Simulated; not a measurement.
# Cr2Ce2S4O2, PBE: a self-consistent calculation at fixed positions

Program: an electronic-structure code (development build), plane waves with its own PAW datasets. The cell is strained, with displaced atoms. It was generated, and needn't be a real material.

## Input

Lengths are in Å, energies in eV and positions fractional. Keys for the starting density, mixing and convergence are left out.

```yaml
crystal:
  lattice:
    - [-0.019428, -0.048326, 3.678791]
    - [0.006892, -7.984293, 0.103712]
    - [5.755115, -0.022114, 1.809181]
  atoms:
    - { symbol: Cr, position: [0.469386, 0.51207, 0.000229] }
    - { symbol: Cr, position: [0.950109, 0.99812, 0.023104] }
    - { symbol: Ce, position: [0.2502, 0.778923, 0.466988] }
    - { symbol: Ce, position: [0.754898, 0.206862, 0.492076] }
    - { symbol: S, position: [0.594874, 0.786173, 0.92368] }
    - { symbol: S, position: [0.479654, 0.204091, 0.093766] }
    - { symbol: O, position: [0.837622, 0.927878, 0.346366] }
    - { symbol: O, position: [0.163284, 0.080351, 0.695448] }
    - { symbol: S, position: [0.882893, 0.525409, 0.233115] }
    - { symbol: S, position: [0.170007, 0.491972, 0.735018] }
kpoints:
  mp_grid: { grid: [5, 3, 3], shift: [0.5, 0.5, 0.5] }
magnetization:
  spin_polarized: true
scf:
  occupations: { method: fermi_dirac }
hamiltonian:
  pseudopotentials: { kind: paw }
  xc: pbe
basis:
  ecutwfc: 420
```

## Result

- Free energy: -24662.3185 eV per cell, -2466.2319 eV per atom (its zero depends on the PAW datasets)
- Energy extrapolated to zero smearing: -24662.1296 eV per cell
- Valence electrons: 88
- k-points at the start of the run: 23
- Spin: collinear
- Total spin moment of the cell: about 1.9 μB

Electrons near each atom are the smooth valence density's integral over a sphere (radii in Å: Cr 1.40, Ce 1.40, S 1.32, O 0.95). The spheres may overlap, only waves up to 11 Å⁻¹ are summed, and the values aren't ionic charges. The spin moments are the program's own, from other spheres that don't overlap.

| Atom | Electrons | Spin moment, μB |
|---|---|---|
| Cr 1 | 13.80 | -2.18 |
| Cr 2 | 13.58 | 2.39 |
| Ce 3 | 9.38 | 0.65 |
| Ce 4 | 9.32 | 0.70 |
| S 5 | 5.46 | -0.01 |
| S 6 | 5.44 | -0.02 |
| O 7 | 5.76 | -0.01 |
| O 8 | 5.64 | -0.01 |
| S 9 | 5.54 | -0.01 |
| S 10 | 5.48 | -0.01 |

Long-wave Fourier components of the smooth valence density, as its integral over the cell times exp(-iG·r), in electrons:

| h k l | d, Å | Re | Im |
|---|---|---|---|
| 0 1 0 | 7.982 | 6.91 | 1.74 |
| 0 0 1 | 5.765 | 10.2 | -3.82 |
| 0 1 1 | 4.675 | -3.78 | -0.91 |
| 0 1 -1 | 4.672 | -8.28 | 2.79 |
| 0 2 0 | 3.991 | 16.4 | -4.08 |
| 1 0 0 | 3.514 | 2.97 | 1.88 |
| 1 0 1 | 3.493 | 3.04 | 0.50 |
| 0 2 1 | 3.283 | 26.0 | -1.35 |
| 0 2 -1 | 3.280 | 17.4 | -1.59 |
| 1 1 0 | 3.246 | 22.3 | 6.21 |
| 1 1 1 | 3.230 | 12.4 | 0.64 |
| 1 -1 0 | 3.188 | 14.3 | 6.50 |
| 1 -1 1 | 3.171 | 21.7 | 5.57 |
| 0 0 2 | 2.882 | 18.5 | -0.41 |

This state isn't known to be the ground state. An open f shell has many self-consistent states, and a run often ends in a higher one.
